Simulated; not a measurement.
# S6Te4Rb2, r2SCAN: a self-consistent calculation at fixed positions

Program: an electronic-structure code (development build), plane waves with its own PAW datasets. The cell is a known structure type with other elements put in, at an estimated volume. It was generated, and needn't be a real material.

## Input

Lengths are in Å, energies in eV and positions fractional. Keys for the starting density, mixing and convergence are left out.

```yaml
crystal:
  lattice:
    - [0.0, 4.620107, 0.0]
    - [8.778903, -2.310053, 0.0]
    - [3.589354, 0.0, -8.439595]
  atoms:
    - { symbol: S, position: [0.6925, 0.385, 0.542] }
    - { symbol: S, position: [0.3075, 0.615, 0.458] }
    - { symbol: Te, position: [0.5204, 0.0408, 0.7735] }
    - { symbol: Te, position: [0.4796, 0.9592, 0.2265] }
    - { symbol: Te, position: [0.2018, 0.4036, 0.2991] }
    - { symbol: Te, position: [0.7982, 0.5964, 0.7009] }
    - { symbol: S, position: [0.0622, 0.1244, 0.5922] }
    - { symbol: S, position: [0.9378, 0.8756, 0.4078] }
    - { symbol: Rb, position: [0.1347, 0.2694, 0.9535] }
    - { symbol: Rb, position: [0.8653, 0.7306, 0.0465] }
    - { symbol: S, position: [0.5878, 0.1756, 0.3745] }
    - { symbol: S, position: [0.4122, 0.8244, 0.6255] }
kpoints:
  mp_grid: { grid: [4, 3, 2], shift: [0.0, 0.0, 0.5] }
magnetization:
  spin_polarized: false
scf:
  occupations: { method: fermi_dirac }
  lower_state_search: "off"
hamiltonian:
  pseudopotentials: { kind: paw }
  xc: r2scan
basis:
  ecutwfc: 500
```

## Result

- Free energy: -39965.2487 eV per cell, -3330.4374 eV per atom (its zero depends on the PAW datasets)
- Energy extrapolated to zero smearing: -39965.0682 eV per cell
- Valence electrons: 118
- k-points at the start of the run: 12
- Spin: not polarised

Electrons near each atom are the smooth valence density's integral over a sphere (radii in Å: S 1.32, Te 1.40, Rb 1.40). The spheres may overlap, only waves up to 11 Å⁻¹ are summed, and the values aren't ionic charges.

| Atom | Electrons |
|---|---|
| S 1 | 5.02 |
| S 2 | 5.02 |
| Te 3 | 13.95 |
| Te 4 | 13.95 |
| Te 5 | 13.92 |
| Te 6 | 13.92 |
| S 7 | 5.05 |
| S 8 | 5.05 |
| Rb 9 | 7.46 |
| Rb 10 | 7.46 |
| S 11 | 5.03 |
| S 12 | 5.03 |

Long-wave Fourier components of the smooth valence density, as its integral over the cell times exp(-iG·r), in electrons:

| h k l | d, Å | Re | Im |
|---|---|---|---|
| 0 0 1 | 8.440 | -16.7 | 0.00 |
| 0 1 0 | 8.079 | 6.71 | 0.00 |
| 0 1 1 | 7.478 | 2.74 | 0.00 |
| 0 1 -1 | 4.948 | 11.3 | 0.00 |
| 0 1 2 | 4.540 | 5.22 | 0.00 |
| 1 0 0 | 4.442 | -11.1 | 0.00 |
| 1 -1 0 | 4.442 | -11.1 | 0.00 |
| 0 2 1 | 4.370 | 21.9 | 0.00 |
| 0 0 2 | 4.220 | -22.6 | 0.00 |
| 1 -1 -1 | 4.118 | -16.3 | 0.00 |
| 1 0 1 | 4.118 | -16.3 | 0.00 |
| 0 2 0 | 4.039 | 14.0 | 0.00 |
| 1 0 -1 | 3.767 | 20.7 | 0.00 |
| 1 -1 1 | 3.767 | 20.7 | 0.00 |

This state isn't known to be the ground state.
